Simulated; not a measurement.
# Cr2Si4, PBE with spin-orbit coupling: a self-consistent calculation at fixed positions

Program: an electronic-structure code (development build), plane waves with its own PAW datasets. The cell is a known structure type with other elements put in, at an estimated volume. It was generated, and needn't be a real material.

## Input

Lengths are in Å, energies in eV and positions fractional. Keys for the starting density, mixing and convergence are left out.

```yaml
crystal:
  lattice:
    - [0.0, 4.64329394, 0.0]
    - [2.15113144, 0.0, 4.41010984]
    - [-4.30226289, 0.0, 0.0]
  atoms:
    - { symbol: Cr, position: [0.0, 0.0, 0.0], spin: 3, spin_axis: [-1.0, 0.0, 0.0] }
    - { symbol: Cr, position: [0.5, 0.0, 0.5], spin: -3, spin_axis: [-1.0, 0.0, 0.0] }
    - { symbol: Si, position: [0.0, 0.644, 0.322] }
    - { symbol: Si, position: [0.5, 0.644, 0.822] }
    - { symbol: Si, position: [0.0, 0.356, 0.678] }
    - { symbol: Si, position: [0.5, 0.356, 0.178] }
kpoints:
  mp_grid: { grid: [4, 4, 5], shift: [0.0, 0.0, 0.0] }
magnetization:
  noncollinear: true
  spin_orbit: true
scf:
  occupations: { method: gaussian, width: 0.0944 }
hamiltonian:
  pseudopotentials: { kind: paw_fr }
  xc: pbe
basis:
  ecutwfc: 420
```

## Result

- Free energy: -9298.0851 eV per cell, -1549.6808 eV per atom (its zero depends on the PAW datasets)
- Energy extrapolated to zero smearing: -9298.0785 eV per cell
- Valence electrons: 44
- k-points at the start of the run: 33
- Spin: spinor wavefunctions
- Total spin moment of the cell: about (0.0, 0.0, 0.0) μB

Electrons near each atom are the smooth valence density's integral over a sphere (radii in Å: Cr 1.40, Si 1.40). The spheres may overlap, only waves up to 11 Å⁻¹ are summed, and the values aren't ionic charges. The spin moments are the program's own, under a smooth weight round each atom that overlaps its neighbours', so an atom can show some of a neighbour's spin and they needn't add up to the total.

| Atom | Electrons | Spin moment (x, y, z), μB |
|---|---|---|
| Cr 1 | 13.27 | -0.37, 0.00, 0.00 |
| Cr 2 | 13.27 | 0.37, 0.00, 0.00 |
| Si 3 | 3.42 | 0.00, 0.00, 0.00 |
| Si 4 | 3.42 | 0.00, 0.00, 0.00 |
| Si 5 | 3.42 | 0.00, 0.00, 0.00 |
| Si 6 | 3.42 | 0.00, 0.00, 0.00 |

Long-wave Fourier components of the smooth valence density, as the integral over the cell of the density times exp(-iG·r), in electrons:

| h k l | d, Å | Re | Im |
|---|---|---|---|
| 0 1 0 | 4.410 | 17.5 | 0.00 |
| 1 1 -1 | 2.971 | 16.8 | 0.00 |
| 1 -1 1 | 2.971 | 16.8 | 0.00 |
| 1 0 1 | 2.971 | 16.8 | 0.00 |
| 1 0 -1 | 2.971 | 16.8 | 0.00 |
| 2 0 0 | 2.322 | 16.6 | 0.00 |
| 0 2 0 | 2.205 | 14.3 | 0.00 |
| 1 1 1 | 2.151 | 14.7 | 0.00 |
| 1 2 -1 | 2.151 | 14.7 | 0.00 |
| 1 -2 1 | 2.151 | 14.7 | 0.00 |
| 1 -1 -1 | 2.151 | 14.7 | 0.00 |
| 0 1 -2 | 2.151 | 14.5 | 0.00 |
| 2 1 0 | 2.054 | 13.3 | 0.00 |
| 2 -1 0 | 2.054 | 13.3 | 0.00 |

This state isn't known to be the ground state.
